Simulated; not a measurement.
# B2Os3Lu, r2SCAN with spin-orbit coupling: a self-consistent calculation at fixed positions

Program: an electronic-structure code (development build), plane waves with its own PAW datasets. The cell is strained, with displaced atoms. It was generated, and needn't be a real material.

## Input

Lengths are in Å, energies in eV and positions fractional. Keys for the starting density, mixing and convergence are left out.

```yaml
crystal:
  lattice:
    - [5.41006, 0.00104, -0.024097]
    - [-2.70413, 4.678771, 0.006774]
    - [-0.013535, -0.003421, 3.038685]
  atoms:
    - { symbol: B, position: [0.326698, 0.649947, 0.0176] }
    - { symbol: B, position: [0.67403, 0.344759, 0.037827] }
    - { symbol: Os, position: [0.459539, 0.987338, 0.488871], spin: 2, spin_axis: [-0.00445, -0.00113, 0.99999] }
    - { symbol: Os, position: [0.47648, 0.488002, 0.536795], spin: 2, spin_axis: [-0.00445, -0.00113, 0.99999] }
    - { symbol: Os, position: [0.024189, 0.539665, 0.499749], spin: 2, spin_axis: [-0.00445, -0.00113, 0.99999] }
    - { symbol: Lu, position: [0.973666, 0.979864, 0.020941] }
kpoints:
  mp_grid: { grid: [4, 4, 6], shift: [0.0, 0.0, 0.5] }
magnetization:
  noncollinear: true
  spin_orbit: true
scf:
  occupations: { method: fermi_dirac }
hamiltonian:
  pseudopotentials: { kind: paw_fr }
  xc: r2scan
basis:
  ecutwfc: 500
```

## Result

- Free energy: -49152.1466 eV per cell, -8192.0244 eV per atom (its zero depends on the PAW datasets)
- Energy extrapolated to zero smearing: -49152.0879 eV per cell
- Valence electrons: 79
- k-points at the start of the run: 96
- Spin: spinor wavefunctions, with every site's spin moment under 0.01 μB

Electrons near each atom are the smooth valence density's integral over a sphere (radii in Å: B 1.15, Os 1.40, Lu 1.40). The spheres may overlap, only waves up to 11 Å⁻¹ are summed, and the values aren't ionic charges.

| Atom | Electrons |
|---|---|
| B 1 | 3.67 |
| B 2 | 3.21 |
| Os 3 | 15.37 |
| Os 4 | 15.41 |
| Os 5 | 15.52 |
| Lu 6 | 23.02 |

Long-wave Fourier components of the smooth valence density, as its integral over the cell times exp(-iG·r), in electrons:

| h k l | d, Å | Re | Im |
|---|---|---|---|
| 1 0 0 | 4.684 | 6.52 | -3.47 |
| 1 -1 0 | 4.683 | 6.65 | -1.63 |
| 0 1 0 | 4.679 | 6.15 | 5.78 |
| 0 0 1 | 3.039 | -7.42 | -1.35 |
| 2 -1 0 | 2.705 | 9.27 | 5.25 |
| 1 1 0 | 2.703 | 10.3 | 7.00 |
| 1 -2 0 | 2.702 | 9.62 | 0.47 |
| 1 0 -1 | 2.560 | 20.7 | 9.71 |
| 1 -1 -1 | 2.557 | 22.2 | 1.71 |
| 0 1 -1 | 2.551 | 20.8 | 4.08 |
| 0 1 1 | 2.546 | 21.4 | -4.01 |
| 1 -1 1 | 2.541 | 21.6 | 2.61 |
| 1 0 1 | 2.539 | 21.7 | 3.55 |
| 2 0 0 | 2.342 | 31.2 | 7.82 |

This state isn't known to be the ground state.
